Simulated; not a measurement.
# O2Cu2F2Na2, r2SCAN: a self-consistent calculation at fixed positions

Program: an electronic-structure code (development build), plane waves with its own PAW datasets. The cell is a known structure type with other elements put in, then strained and with its atoms displaced. It was generated, and needn't be a real material.

## Input

Lengths are in Å, energies in eV and positions fractional. Keys for the starting density, mixing and convergence are left out.

```yaml
crystal:
  lattice:
    - [2.405866, 2.398612, 0.002273]
    - [2.405233, -2.397978, -0.001731]
    - [-0.001376, -0.010152, -12.184316]
  atoms:
    - { symbol: O, position: [0.254763, 0.245216, 0.990346] }
    - { symbol: O, position: [0.781841, 0.67608, 0.996287] }
    - { symbol: Cu, position: [0.329428, 0.704319, 0.905696] }
    - { symbol: Cu, position: [0.7231, 0.270378, 0.10358] }
    - { symbol: F, position: [0.214661, 0.250003, 0.499853] }
    - { symbol: F, position: [0.804967, 0.791352, 0.489868] }
    - { symbol: Na, position: [0.201915, 0.750137, 0.596106] }
    - { symbol: Na, position: [0.737373, 0.212696, 0.409015] }
kpoints:
  mp_grid: { grid: [5, 5, 2], shift: [0.0, 0.0, 0.5] }
magnetization:
  spin_polarized: false
scf:
  occupations: { method: cold, width: 0.0122 }
  lower_state_search: "off"
hamiltonian:
  pseudopotentials: { kind: paw }
  xc: r2scan
basis:
  ecutwfc: 500
```

## Result

- Free energy: -18990.1047 eV per cell, -2373.7631 eV per atom (its zero depends on the PAW datasets)
- Energy extrapolated to zero smearing: -18990.1045 eV per cell
- Valence electrons: 82
- k-points at the start of the run: 25
- Spin: not polarised

Electrons near each atom are the smooth valence density's integral over a sphere (radii in Å: O 0.95, Cu 1.40, F 0.96, Na 1.40). The spheres may overlap, only waves up to 11 Å⁻¹ are summed, and the values aren't ionic charges.

| Atom | Electrons |
|---|---|
| O 1 | 5.52 |
| O 2 | 5.54 |
| Cu 3 | 18.78 |
| Cu 4 | 18.36 |
| F 5 | 6.79 |
| F 6 | 6.83 |
| Na 7 | 8.95 |
| Na 8 | 9.39 |

Long-wave Fourier components of the smooth valence density, as its integral over the cell times exp(-iG·r), in electrons:

| h k l | d, Å | Re | Im |
|---|---|---|---|
| 0 0 1 | 12.184 | 13.6 | -0.63 |
| 0 0 2 | 6.092 | 42.6 | 0.99 |
| 0 0 3 | 4.061 | -9.10 | 0.73 |
| 1 0 0 | 3.397 | -4.25 | 1.70 |
| 0 1 0 | 3.396 | -5.12 | -1.05 |
| 1 0 -1 | 3.274 | -35.9 | 1.78 |
| 0 1 1 | 3.272 | -33.8 | -2.45 |
| 1 0 1 | 3.271 | 12.6 | -0.49 |
| 0 1 -1 | 3.271 | 14.2 | 1.91 |
| 0 0 4 | 3.046 | -12.7 | 6.18 |
| 1 0 -2 | 2.969 | -12.0 | 5.38 |
| 0 1 2 | 2.968 | -16.6 | -0.08 |
| 1 0 2 | 2.965 | 14.2 | -6.84 |
| 0 1 -2 | 2.965 | 13.1 | 0.89 |

This state isn't known to be the ground state.
